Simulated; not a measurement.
# Cu4Zn2Si2S8, PBE: a self-consistent calculation at fixed positions

Program: an electronic-structure code (development build), plane waves with its own PAW datasets. The cell is a slab in vacuum. It was generated, and needn't be a real material.

## Input

Lengths are in Å, energies in eV and positions fractional. Keys for the starting density, mixing and convergence are left out.

```yaml
crystal:
  lattice:
    - [9.965896, 0.0, 0.0]
    - [0.216659, 6.455561, 0.0]
    - [0.0, 0.0, 20.96323695]
  atoms:
    - { symbol: Cu, position: [0.383151, 0.178746, 0.45701061] }
    - { symbol: Cu, position: [0.588538, 0.839338, 0.57225221] }
    - { symbol: Cu, position: [0.097564, 0.183224, 0.56790176] }
    - { symbol: Cu, position: [0.876504, 0.802723, 0.46363321] }
    - { symbol: Zn, position: [0.031107, 0.327742, 0.4031483] }
    - { symbol: Zn, position: [0.514034, 0.660258, 0.40886526] }
    - { symbol: Si, position: [0.251732, 0.673938, 0.51692929] }
    - { symbol: Si, position: [0.750439, 0.328561, 0.51283541] }
    - { symbol: S, position: [0.27817, 0.383913, 0.53415095] }
    - { symbol: S, position: [0.792593, 0.643894, 0.54514491] }
    - { symbol: S, position: [0.086481, 0.70399, 0.43337226] }
    - { symbol: S, position: [0.60107, 0.334752, 0.4393667] }
    - { symbol: S, position: [0.641034, 0.170008, 0.5968517] }
    - { symbol: S, position: [0.444915, 0.827055, 0.48416616] }
    - { symbol: S, position: [0.92347, 0.16554, 0.48698362] }
    - { symbol: S, position: [0.151825, 0.77387, 0.58886662] }
kpoints:
  mp_grid: { grid: [2, 3, 1], shift: [0.0, 0.5, 0.0] }
magnetization:
  spin_polarized: false
scf:
  occupations: { method: fermi_dirac }
hamiltonian:
  pseudopotentials: { kind: paw }
  xc: pbe
basis:
  ecutwfc: 420
efield:
  axis: 3
  dipole_correction: true
```

## Result

- Free energy: -41625.7489 eV per cell, -2601.6093 eV per atom (its zero depends on the PAW datasets)
- Energy extrapolated to zero smearing: -41625.6611 eV per cell
- Valence electrons: 156
- k-points at the start of the run: 4
- Spin: not polarised

Electrons near each atom are the smooth valence density's integral over a sphere (radii in Å: Cu 1.40, Zn 1.40, Si 1.40, S 1.32). The spheres may overlap, only waves up to 11 Å⁻¹ are summed, and the values aren't ionic charges.

| Atom | Electrons |
|---|---|
| Cu 1 | 18.35 |
| Cu 2 | 18.39 |
| Cu 3 | 18.16 |
| Cu 4 | 18.57 |
| Zn 5 | 10.94 |
| Zn 6 | 11.40 |
| Si 7 | 4.40 |
| Si 8 | 3.88 |
| S 9 | 5.62 |
| S 10 | 5.42 |
| S 11 | 5.26 |
| S 12 | 5.43 |
| S 13 | 5.21 |
| S 14 | 5.60 |
| S 15 | 5.52 |
| S 16 | 5.47 |

Long-wave Fourier components of the smooth valence density, as its integral over the cell times exp(-iG·r), in electrons:

| h k l | d, Å | Re | Im |
|---|---|---|---|
| 0 0 1 | 20.963 | -142 | -1.84 |
| 0 0 2 | 10.482 | 105 | 3.40 |
| 1 0 0 | 9.960 | -1.06 | -0.78 |
| 1 0 1 | 8.996 | -0.37 | 0.09 |
| 1 0 -1 | 8.996 | 2.08 | 1.14 |
| 1 0 2 | 7.220 | 1.43 | 0.08 |
| 1 0 -2 | 7.220 | -1.94 | -0.36 |
| 0 0 3 | 6.988 | -56.1 | -4.67 |
| 0 1 0 | 6.456 | 13.6 | 0.99 |
| 0 1 1 | 6.170 | -14.4 | 9.52 |
| 0 1 -1 | 6.170 | -12.4 | -11.8 |
| 1 0 3 | 5.720 | -1.75 | 0.58 |
| 1 0 -3 | 5.720 | 0.32 | -1.80 |
| 1 1 0 | 5.502 | -31.3 | -11.4 |

This state isn't known to be the ground state.
